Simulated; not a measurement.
# N6Si8Cl2, a composed functional: a self-consistent calculation at fixed positions

Program: an electronic-structure code (development build), plane waves with its own PAW datasets. The cell is a known structure type with other elements put in, at an estimated volume, with no exact symmetry. It was generated, and needn't be a real material.

## Input

Lengths are in Å, energies in eV and positions fractional. Keys for the starting density, mixing and convergence are left out.

```yaml
crystal:
  lattice:
    - [-3.56584788, 3.63456645, 4.79974863]
    - [3.5378701, -3.50248655, 4.68430801]
    - [3.41682121, 3.35345988, -4.70448685]
  atoms:
    - { symbol: "N", position: [0.251059, 0.253097, 0.00376] }
    - { symbol: "N", position: [0.749307, 0.751148, 0.99526] }
    - { symbol: "N", position: [0.669403, 0.835976, 0.504044] }
    - { symbol: "N", position: [0.838437, 0.342582, 0.178006] }
    - { symbol: "N", position: [0.343691, 0.162434, 0.506367] }
    - { symbol: "N", position: [0.153021, 0.653934, 0.820171] }
    - { symbol: Si, position: [0.350009, 0.563983, 0.507196] }
    - { symbol: Si, position: [0.554615, 0.051692, 0.209279] }
    - { symbol: Si, position: [0.064503, 0.846394, 0.508248] }
    - { symbol: Si, position: [0.843072, 0.337443, 0.792765] }
    - { symbol: Si, position: [0.170006, 0.664796, 0.224365] }
    - { symbol: Si, position: [0.94979, 0.167476, 0.50988] }
    - { symbol: Si, position: [0.451339, 0.943546, 0.79042] }
    - { symbol: Si, position: [0.659375, 0.451342, 0.492741] }
    - { symbol: Cl, position: [0.997337, 0.996943, 0.001737] }
    - { symbol: Cl, position: [0.497223, 0.501697, 0.005271] }
kpoints:
  mp_grid: { grid: [3, 3, 4], shift: [0.0, 0.0, 0.0] }
magnetization:
  spin_polarized: false
scf:
  occupations: { method: tetrahedron }
  lower_state_search: "off"
hamiltonian:
  pseudopotentials: { kind: paw }
  xc: { exchange: { rpw86: 0.46, pbe: 0.54 }, correlation: pbe }
basis:
  ecutwfc: 420
```

## Result

- Free energy: -9589.0857 eV per cell, -599.3179 eV per atom (its zero depends on the PAW datasets)
- Valence electrons: 76
- k-points at the start of the run: 19
- Spin: not polarised

Electrons near each atom are the smooth valence density's integral over a sphere (radii in Å: N 1.02, Si 1.40, Cl 1.28). The spheres may overlap, only waves up to 11 Å⁻¹ are summed, and the values aren't ionic charges.

| Atom | Electrons |
|---|---|
| N 1 | 4.34 |
| N 2 | 4.33 |
| N 3 | 4.28 |
| N 4 | 4.28 |
| N 5 | 4.27 |
| N 6 | 4.28 |
| Si 7 | 3.51 |
| Si 8 | 3.43 |
| Si 9 | 3.38 |
| Si 10 | 3.36 |
| Si 11 | 3.49 |
| Si 12 | 3.36 |
| Si 13 | 3.56 |
| Si 14 | 3.30 |
| Cl 15 | 6.00 |
| Cl 16 | 5.99 |

Long-wave Fourier components of the smooth valence density, as its integral over the cell times exp(-iG·r), in electrons:

| h k l | d, Å | Re | Im |
|---|---|---|---|
| 1 0 0 | 5.697 | -0.11 | 0.13 |
| 1 0 -1 | 5.619 | 0.12 | -0.25 |
| 0 1 0 | 5.592 | -0.29 | 0.37 |
| 0 1 -1 | 5.550 | 0.20 | -0.60 |
| 1 -1 0 | 5.034 | 6.97 | 0.28 |
| 0 0 1 | 4.824 | 6.92 | 0.31 |
| 1 1 -1 | 4.741 | 4.09 | 1.23 |
| 2 0 -1 | 3.492 | 0.72 | -0.24 |
| 1 -1 1 | 3.491 | 6.24 | 0.29 |
| 1 -1 -1 | 3.475 | 6.64 | 0.32 |
| 0 2 -1 | 3.412 | 0.49 | 0.82 |
| 1 1 0 | 3.408 | 0.11 | 0.21 |
| 1 1 -2 | 3.355 | 0.29 | 0.31 |
| 2 -1 0 | 3.035 | -8.47 | 0.31 |

This state isn't known to be the ground state.
